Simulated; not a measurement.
# Pd2Ir3B3, r2SCAN: a self-consistent calculation at fixed positions

Program: an electronic-structure code (development build), plane waves with its own PAW datasets. The system is an isolated atom, molecule or cluster in a periodic box.

## Input

Lengths are in Å, energies in eV and positions fractional. Keys for the starting density, mixing and convergence are left out.

```yaml
crystal:
  lattice:
    - [14.14195, 0.0, 0.0]
    - [0.0, 13.385232, 0.0]
    - [0.0, 0.0, 12.711043]
  atoms:
    - { symbol: Pd, position: [0.506296747, 0.536878676, 0.444507892] }
    - { symbol: Pd, position: [0.458334962, 0.555308509, 0.650112437] }
    - { symbol: Ir, position: [0.314485347, 0.557678952, 0.487917212] }
    - { symbol: B, position: [0.399094047, 0.439696385, 0.54945571] }
    - { symbol: Ir, position: [0.49229185, 0.33226438, 0.475144478] }
    - { symbol: B, position: [0.584870236, 0.405466017, 0.367044249] }
    - { symbol: B, position: [0.405454635, 0.66773562, 0.430598323] }
    - { symbol: Ir, position: [0.685514653, 0.514729759, 0.349887563] }
kpoints:
  mp_grid: { grid: [1, 1, 1], shift: [0.0, 0.0, 0.0] }
magnetization:
  spin_polarized: false
scf:
  occupations: { method: methfessel_paxton, width: 0.0964 }
  lower_state_search: "off"
hamiltonian:
  pseudopotentials: { kind: paw }
  xc: r2scan
basis:
  ecutwfc: 500
```

## Result

- Free energy: -50267.3024 eV per cell, -6283.4128 eV per atom (its zero depends on the PAW datasets)
- Energy extrapolated to zero smearing: -50267.2917 eV per cell
- Valence electrons: 96
- k-points at the start of the run: 1
- Spin: not polarised

Electrons near each atom are the smooth valence density's integral over a sphere (radii in Å: Pd 1.40, Ir 1.40, B 1.15). The spheres may overlap, only waves up to 11 Å⁻¹ are summed, and the values aren't ionic charges.

| Atom | Electrons |
|---|---|
| Pd 1 | 17.23 |
| Pd 2 | 17.09 |
| Ir 3 | 15.87 |
| B 4 | 2.65 |
| Ir 5 | 15.80 |
| B 6 | 2.61 |
| B 7 | 2.34 |
| Ir 8 | 15.68 |

Long-wave Fourier components of the smooth valence density, as its integral over the cell times exp(-iG·r), in electrons:

| h k l | d, Å | Re | Im |
|---|---|---|---|
| 1 0 0 | 14.142 | -71.5 | -6.48 |
| 0 1 0 | 13.385 | -80.1 | 2.79 |
| 0 0 1 | 12.711 | -76.3 | -11.5 |
| 1 1 0 | 9.721 | 64.0 | 5.70 |
| 1 -1 0 | 9.721 | 51.7 | 2.46 |
| 1 0 1 | 9.454 | 72.9 | 13.5 |
| 1 0 -1 | 9.454 | 42.1 | 7.89 |
| 0 1 1 | 9.217 | 58.6 | 9.34 |
| 0 1 -1 | 9.217 | 66.1 | -9.50 |
| 1 1 1 | 7.722 | -61.4 | -12.6 |
| 1 1 -1 | 7.722 | -40.4 | -11.6 |
| 1 -1 1 | 7.722 | -59.3 | -6.59 |
| 1 -1 -1 | 7.722 | -20.5 | -2.57 |
| 2 0 0 | 7.071 | 27.8 | 11.0 |

This state isn't known to be the ground state.
